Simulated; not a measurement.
# Tb4Pt4Ga4, r2SCAN: a self-consistent calculation at fixed positions

Program: an electronic-structure code (development build), plane waves with its own PAW datasets. The cell is a slab in vacuum. It was generated, and needn't be a real material.

## Input

Lengths are in Å, energies in eV and positions fractional. Keys for the starting density, mixing and convergence are left out.

```yaml
crystal:
  lattice:
    - [7.085488, 0.0, 0.0]
    - [-0.532771, -8.640605, 0.0]
    - [0.0, 0.0, 20.2273754]
  atoms:
    - { symbol: Tb, position: [0.958566, 0.653967, 0.42022259] }
    - { symbol: Tb, position: [0.525809, 0.158594, 0.43142329] }
    - { symbol: Tb, position: [0.462127, 0.749439, 0.45175797] }
    - { symbol: Tb, position: [0.013349, 0.241071, 0.45184761] }
    - { symbol: Pt, position: [0.204341, 0.967676, 0.51475881] }
    - { symbol: Pt, position: [0.287203, 0.487883, 0.52082737] }
    - { symbol: Pt, position: [0.68885, 0.19246, 0.55888266] }
    - { symbol: Pt, position: [0.779374, 0.635706, 0.57645071] }
    - { symbol: Ga, position: [0.324032, 0.197724, 0.56328818] }
    - { symbol: Ga, position: [0.186826, 0.702459, 0.57977741] }
    - { symbol: Ga, position: [0.820924, 0.940338, 0.51284022] }
    - { symbol: Ga, position: [0.689222, 0.455668, 0.50932089] }
kpoints:
  mp_grid: { grid: [3, 2, 1], shift: [0.5, 0.5, 0.0] }
magnetization:
  spin_polarized: false
scf:
  occupations: { method: fermi_dirac }
hamiltonian:
  pseudopotentials: { kind: paw }
  xc: r2scan
efield:
  axis: 3
  dipole_correction: true
basis:
  ecutwfc: 500
```

## Result

- Free energy: -105112.7088 eV per cell, -8759.3924 eV per atom (its zero depends on the PAW datasets)
- Energy extrapolated to zero smearing: -105112.2837 eV per cell
- Valence electrons: 200
- k-points at the start of the run: 3
- Spin: not polarised

Electrons near each atom are the smooth valence density's integral over a sphere (radii in Å: Tb 1.40, Pt 1.40, Ga 1.40). The spheres may overlap, only waves up to 11 Å⁻¹ are summed, and the values aren't ionic charges.

| Atom | Electrons |
|---|---|
| Tb 1 | 16.70 |
| Tb 2 | 16.79 |
| Tb 3 | 16.76 |
| Tb 4 | 16.75 |
| Pt 5 | 17.03 |
| Pt 6 | 16.97 |
| Pt 7 | 17.00 |
| Pt 8 | 16.99 |
| Ga 9 | 12.10 |
| Ga 10 | 11.95 |
| Ga 11 | 11.91 |
| Ga 12 | 12.56 |

Long-wave Fourier components of the smooth valence density, as the integral over the cell of the density times exp(-iG·r), in electrons:

| h k l | d, Å | Re | Im |
|---|---|---|---|
| 0 0 1 | 20.227 | -186 | 3.76 |
| 0 0 2 | 10.114 | 147 | -7.27 |
| 0 1 0 | 8.641 | -4.98 | -0.03 |
| 0 1 1 | 7.946 | 2.78 | -1.74 |
| 0 1 -1 | 7.946 | 4.41 | 4.41 |
| 1 0 0 | 7.072 | -2.29 | 1.54 |
| 0 0 3 | 6.742 | -95.2 | 9.89 |
| 1 0 1 | 6.676 | 3.04 | -2.07 |
| 1 0 -1 | 6.676 | 2.62 | 1.08 |
| 0 1 2 | 6.569 | 0.94 | 0.76 |
| 0 1 -2 | 6.569 | -0.97 | -9.85 |
| 1 0 2 | 5.796 | -4.41 | 0.41 |
| 1 0 -2 | 5.796 | -3.74 | -4.83 |
| 1 -1 0 | 5.646 | -11.1 | -21.5 |

This state isn't known to be the ground state. Spin polarisation was switched off, and a magnetic state may lie much lower.
